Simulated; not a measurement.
# Be2Te2, r2SCAN: a self-consistent calculation at fixed positions

Program: an electronic-structure code (development build), plane waves with its own PAW datasets. The cell is disordered. It was generated, and needn't be a real material.

## Input

Lengths are in Å, energies in eV and positions fractional. Keys for the starting density, mixing and convergence are left out.

```yaml
crystal:
  lattice:
    - [4.856251, 0.417955, -0.863179]
    - [0.20381, 4.412652, -0.194932]
    - [0.258122, -0.295393, 4.224571]
  atoms:
    - { symbol: Be, position: [0.205782, 0.358583, 0.800383] }
    - { symbol: Be, position: [0.941962, 0.873109, 0.694204] }
    - { symbol: Te, position: [0.407768, 0.863726, 0.376954] }
    - { symbol: Te, position: [0.819378, 0.289329, 0.219965] }
kpoints:
  mp_grid: { grid: [4, 4, 4], shift: [0.0, 0.0, 0.5] }
magnetization:
  spin_polarized: false
scf:
  occupations: { method: fermi_dirac, width: 0.0241 }
  lower_state_search: "off"
hamiltonian:
  pseudopotentials: { kind: paw }
  xc: r2scan
basis:
  ecutwfc: 500
```

## Result

- Free energy: -14173.5023 eV per cell, -3543.3756 eV per atom (its zero depends on the PAW datasets)
- Energy extrapolated to zero smearing: -14173.5001 eV per cell
- Valence electrons: 36
- k-points at the start of the run: 32
- Spin: not polarised

Electrons near each atom are the smooth valence density's integral over a sphere (radii in Å: Be 1.31, Te 1.40). The spheres may overlap, only waves up to 11 Å⁻¹ are summed, and the values aren't ionic charges.

| Atom | Electrons |
|---|---|
| Be 1 | 1.28 |
| Be 2 | 1.37 |
| Te 3 | 14.02 |
| Te 4 | 14.03 |

Long-wave Fourier components of the smooth valence density, as its integral over the cell times exp(-iG·r), in electrons:

| h k l | d, Å | Re | Im |
|---|---|---|---|
| 1 0 0 | 4.875 | -3.86 | 3.86 |
| 0 1 0 | 4.360 | 5.05 | -2.59 |
| 0 0 1 | 4.193 | -6.27 | -18.0 |
| 1 1 0 | 3.474 | 6.38 | -16.2 |
| 1 0 -1 | 3.361 | 1.30 | 3.15 |
| 0 1 -1 | 3.178 | -1.09 | -5.26 |
| 1 -1 0 | 3.064 | -18.0 | 4.57 |
| 1 0 1 | 3.024 | 11.3 | 7.26 |
| 1 1 -1 | 2.900 | 14.4 | 11.6 |
| 0 1 1 | 2.887 | -8.65 | -8.60 |
| 1 1 1 | 2.495 | -8.54 | -0.77 |
| 1 -1 1 | 2.474 | 6.67 | 11.7 |
| 1 -1 -1 | 2.473 | 1.00 | -14.1 |
| 2 0 0 | 2.438 | -1.83 | 12.8 |

This state isn't known to be the ground state.
